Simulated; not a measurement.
# Si2LuPt2, PBE: a self-consistent calculation at fixed positions

Program: an electronic-structure code (development build), plane waves with its own PAW datasets. The cell is disordered. It was generated, and needn't be a real material.

## Input

Lengths are in Å, energies in eV and positions fractional. Keys for the starting density, mixing and convergence are left out.

```yaml
crystal:
  lattice:
    - [6.020883, 0.834718, -0.613983]
    - [-0.878369, 3.217819, 1.188666]
    - [0.355458, -3.029304, 3.543103]
  atoms:
    - { symbol: Si, position: [0.500579, 0.232066, 0.002334] }
    - { symbol: Si, position: [0.40014, 0.842733, 0.294686] }
    - { symbol: Lu, position: [0.708476, 0.579378, 0.621051] }
    - { symbol: Pt, position: [0.089477, 0.130313, 0.537957] }
    - { symbol: Pt, position: [0.968923, 0.3767, 0.090038] }
kpoints:
  mp_grid: { grid: [3, 6, 4], shift: [0.0, 0.5, 0.5] }
magnetization:
  spin_polarized: false
scf:
  occupations: { method: fermi_dirac }
  lower_state_search: "off"
hamiltonian:
  pseudopotentials: { kind: paw }
  xc: pbe
basis:
  ecutwfc: 420
```

## Result

- Free energy: -41051.2444 eV per cell, -8210.2489 eV per atom (its zero depends on the PAW datasets)
- Energy extrapolated to zero smearing: -41051.1858 eV per cell
- Valence electrons: 69
- k-points at the start of the run: 36
- Spin: not polarised

Electrons near each atom are the smooth valence density's integral over a sphere (radii in Å: Si 1.40, Lu 1.40, Pt 1.40). The spheres may overlap, only waves up to 11 Å⁻¹ are summed, and the values aren't ionic charges.

| Atom | Electrons |
|---|---|
| Si 1 | 3.50 |
| Si 2 | 3.61 |
| Lu 3 | 23.04 |
| Pt 4 | 17.02 |
| Pt 5 | 17.00 |

Long-wave Fourier components of the smooth valence density, as its integral over the cell times exp(-iG·r), in electrons:

| h k l | d, Å | Re | Im |
|---|---|---|---|
| 1 0 0 | 5.963 | 17.7 | 14.5 |
| 0 0 1 | 4.320 | -14.9 | 7.70 |
| 1 0 -1 | 3.791 | 13.2 | 1.82 |
| 1 0 1 | 3.265 | -7.59 | -10.3 |
| 0 1 0 | 3.246 | -15.2 | -8.20 |
| 0 1 -1 | 3.240 | 3.87 | -1.17 |
| 1 -1 0 | 3.125 | 12.3 | -4.53 |
| 2 0 0 | 2.981 | 1.24 | -13.2 |
| 1 -1 1 | 2.950 | -14.6 | 26.2 |
| 1 1 -1 | 2.753 | -11.9 | 14.2 |
| 2 0 -1 | 2.655 | 3.91 | 30.6 |
| 1 1 0 | 2.639 | -7.27 | -32.5 |
| 2 -1 0 | 2.453 | 8.62 | 14.0 |
| 2 0 1 | 2.292 | 20.5 | 2.77 |

This state isn't known to be the ground state.
